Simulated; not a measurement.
# Sn2Si2Zn2, a composed functional: a self-consistent calculation at fixed positions

Program: an electronic-structure code (development build), plane waves with its own PAW datasets. The cell is a known structure type with other elements put in, then strained and with its atoms displaced. It was generated, and needn't be a real material.

## Input

Lengths are in Å, energies in eV and positions fractional. Keys for the starting density, mixing and convergence are left out.

```yaml
crystal:
  lattice:
    - [2.064411, 3.56582, -0.034325]
    - [-2.177659, 3.631204, 0.003807]
    - [-0.079877, -0.036908, 8.68637]
  atoms:
    - { symbol: Sn, position: [0.340945, 0.322264, 0.257228] }
    - { symbol: Sn, position: [0.665879, 0.673169, 0.754149] }
    - { symbol: Si, position: [0.005044, 0.014649, 0.008297] }
    - { symbol: Si, position: [0.988148, 0.998107, 0.504589] }
    - { symbol: Zn, position: [0.331852, 0.350559, 0.746417] }
    - { symbol: Zn, position: [0.667341, 0.674767, 0.25463] }
kpoints:
  mp_grid: { grid: [5, 5, 2], shift: [0.0, 0.5, 0.5] }
magnetization:
  spin_polarized: false
scf:
  occupations: { method: cold, width: 0.0111 }
  lower_state_search: "off"
hamiltonian:
  pseudopotentials: { kind: paw }
  xc: { exchange: b88, correlation: lyp }
basis:
  ecutwfc: 420
```

## Result

- Free energy: -20011.9956 eV per cell, -3335.3326 eV per atom (its zero depends on the PAW datasets)
- Energy extrapolated to zero smearing: -20011.9955 eV per cell
- Valence electrons: 60
- k-points at the start of the run: 25
- Spin: not polarised

Electrons near each atom are the smooth valence density's integral over a sphere (radii in Å: Sn 1.40, Si 1.40, Zn 1.40). The spheres may overlap, only waves up to 11 Å⁻¹ are summed, and the values aren't ionic charges.

| Atom | Electrons |
|---|---|
| Sn 1 | 12.49 |
| Sn 2 | 12.49 |
| Si 3 | 2.76 |
| Si 4 | 2.79 |
| Zn 5 | 11.58 |
| Zn 6 | 11.58 |

Long-wave Fourier components of the smooth valence density, as its integral over the cell times exp(-iG·r), in electrons:

| h k l | d, Å | Re | Im |
|---|---|---|---|
| 0 0 1 | 8.685 | -0.84 | -0.07 |
| 0 0 2 | 4.343 | -36.6 | 1.29 |
| 0 1 0 | 3.704 | -15.1 | 0.53 |
| 1 0 0 | 3.604 | -15.8 | 0.25 |
| 1 1 0 | 3.597 | -15.6 | 0.70 |
| 0 1 1 | 3.421 | -0.55 | -1.13 |
| 0 1 -1 | 3.393 | 1.13 | 1.85 |
| 1 1 -1 | 3.334 | 0.77 | -1.85 |
| 1 1 1 | 3.313 | -0.20 | 0.29 |
| 1 0 1 | 3.305 | 0.70 | 0.68 |
| 0 0 3 | 2.895 | 1.73 | -0.13 |
| 0 1 2 | 2.834 | 16.8 | -1.30 |
| 0 1 -2 | 2.802 | 17.5 | -0.04 |
| 1 0 -2 | 2.801 | 18.1 | 0.63 |

This state isn't known to be the ground state.
